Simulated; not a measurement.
# Ca2W2O8, PBE: a self-consistent calculation at fixed positions

Program: an electronic-structure code (development build), plane waves with its own PAW datasets. The cell is disordered. It was generated, and needn't be a real material.

## Input

Lengths are in Å, energies in eV and positions fractional. Keys for the starting density, mixing and convergence are left out.

```yaml
crystal:
  lattice:
    - [6.215095, -0.418394, 1.253524]
    - [-0.584586, 4.749676, 0.05057]
    - [-0.986293, 1.244766, 5.902876]
  atoms:
    - { symbol: Ca, position: [0.573675, 0.41395, 0.541378] }
    - { symbol: Ca, position: [0.943174, 0.016731, 0.496164] }
    - { symbol: W, position: [0.293198, 0.805141, 0.838138] }
    - { symbol: W, position: [0.742113, 0.770797, 0.030973] }
    - { symbol: O, position: [0.464795, 0.181038, 0.034401] }
    - { symbol: O, position: [0.334554, 0.793675, 0.396776] }
    - { symbol: O, position: [0.978918, 0.404234, 0.118021] }
    - { symbol: O, position: [0.179379, 0.464808, 0.592652] }
    - { symbol: O, position: [0.83752, 0.378495, 0.86057] }
    - { symbol: O, position: [0.058605, 0.170729, 0.891403] }
    - { symbol: O, position: [0.097268, 0.792974, 0.197313] }
    - { symbol: O, position: [0.591563, 0.044588, 0.295706] }
kpoints:
  mp_grid: { grid: [3, 4, 3], shift: [0.0, 0.0, 0.5] }
magnetization:
  spin_polarized: false
scf:
  occupations: { method: fermi_dirac }
  lower_state_search: "off"
hamiltonian:
  pseudopotentials: { kind: paw }
  xc: pbe
basis:
  ecutwfc: 420
```

## Result

- Free energy: -28917.0385 eV per cell, -2409.7532 eV per atom (its zero depends on the PAW datasets)
- Energy extrapolated to zero smearing: -28916.8746 eV per cell
- Valence electrons: 96
- k-points at the start of the run: 19
- Spin: not polarised

Electrons near each atom are the smooth valence density's integral over a sphere (radii in Å: Ca 1.40, W 1.40, O 0.95). The spheres may overlap, only waves up to 11 Å⁻¹ are summed, and the values aren't ionic charges.

| Atom | Electrons |
|---|---|
| Ca 1 | 8.40 |
| Ca 2 | 8.37 |
| W 3 | 11.71 |
| W 4 | 11.73 |
| O 5 | 5.30 |
| O 6 | 5.31 |
| O 7 | 5.33 |
| O 8 | 5.40 |
| O 9 | 5.39 |
| O 10 | 5.34 |
| O 11 | 5.36 |
| O 12 | 5.40 |

Long-wave Fourier components of the smooth valence density, as its integral over the cell times exp(-iG·r), in electrons:

| h k l | d, Å | Re | Im |
|---|---|---|---|
| 1 0 0 | 6.234 | 4.25 | -0.82 |
| 0 0 1 | 5.934 | 9.85 | 1.44 |
| 0 1 0 | 4.568 | 5.16 | 6.53 |
| 1 0 1 | 4.444 | 11.7 | 7.22 |
| 1 0 -1 | 4.166 | -2.09 | 3.84 |
| 0 1 1 | 4.129 | 6.99 | -2.67 |
| 1 -1 0 | 4.078 | -9.23 | 0.53 |
| 1 -1 -1 | 3.668 | -1.05 | -6.49 |
| 1 1 0 | 3.387 | 6.58 | -3.84 |
| 0 1 -1 | 3.262 | -2.47 | 10.1 |
| 1 1 1 | 3.255 | -7.05 | -1.00 |
| 1 -1 1 | 3.120 | -6.61 | -2.31 |
| 2 0 0 | 3.117 | 1.95 | -1.66 |
| 0 0 2 | 2.967 | 13.6 | 3.52 |

This state isn't known to be the ground state.
